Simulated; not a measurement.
# As2SrRu2, a composed functional: a self-consistent calculation at fixed positions

Program: an electronic-structure code (development build), plane waves with its own PAW datasets. The cell is a known structure type with other elements put in, at an estimated volume. It was generated, and needn't be a real material.

## Input

Lengths are in Å, energies in eV and positions fractional. Keys for the starting density, mixing and convergence are left out.

```yaml
crystal:
  lattice:
    - [0.0, 4.02042, 0.0]
    - [4.02042, 0.0, 0.0]
    - [2.01021, 2.01021, -6.151433]
  atoms:
    - { symbol: As, position: [0.3525, 0.3525, 0.295] }
    - { symbol: As, position: [0.6475, 0.6475, 0.705] }
    - { symbol: Sr, position: [0.0, 0.0, 0.0] }
    - { symbol: Ru, position: [0.75, 0.25, 0.5] }
    - { symbol: Ru, position: [0.25, 0.75, 0.5] }
kpoints:
  mp_grid: { grid: [3, 3, 2], shift: [0, 0, 0] }
magnetization:
  spin_polarized: false
scf:
  occupations: { method: fermi_dirac }
hamiltonian:
  pseudopotentials: { kind: paw }
  xc:
    exchange: pbe
    correlation: pbe
    exx: { coeff: 0.335, omega: 0.324 }
basis:
  ecutwfc: 420
```

## Result

The hybrid ran on the mesh above. Its free energy and density were then corrected to a 5×5×3 mesh, by adding the change that a PBE run showed between the two meshes.

- Free energy: -25028.7978 eV per cell, -5005.7596 eV per atom (its zero depends on the PAW datasets)
- Valence electrons: 72
- k-points at the start of the run: 8
- Spin: not polarised

Electrons near each atom are the smooth valence density's integral over a sphere (radii in Å: As 1.40, Sr 1.40, Ru 1.40). The spheres may overlap, only waves up to 11 Å⁻¹ are summed, and the values aren't ionic charges.

| Atom | Electrons |
|---|---|
| As 1 | 14.65 |
| As 2 | 14.65 |
| Sr 3 | 7.98 |
| Ru 4 | 15.59 |
| Ru 5 | 15.59 |

Long-wave Fourier components of the smooth valence density, as its integral over the cell times exp(-iG·r), in electrons:

| h k l | d, Å | Re | Im |
|---|---|---|---|
| 0 0 1 | 6.151 | -27.9 | 0.00 |
| 0 1 0 | 3.821 | -7.99 | 0.00 |
| 0 1 1 | 3.821 | -7.99 | 0.00 |
| 1 0 0 | 3.821 | -7.99 | 0.00 |
| 1 0 1 | 3.821 | -7.99 | 0.00 |
| 0 0 2 | 3.076 | 7.08 | 0.00 |
| 0 1 2 | 2.871 | 22.5 | 0.00 |
| 0 1 -1 | 2.871 | 22.5 | 0.00 |
| 1 0 2 | 2.871 | 22.5 | 0.00 |
| 1 0 -1 | 2.871 | 22.5 | 0.00 |
| 1 1 1 | 2.843 | 5.33 | 0.00 |
| 1 -1 0 | 2.843 | 5.33 | 0.00 |
| 1 1 0 | 2.581 | 15.4 | 0.00 |
| 1 1 2 | 2.581 | 15.4 | 0.00 |

This state isn't known to be the ground state.
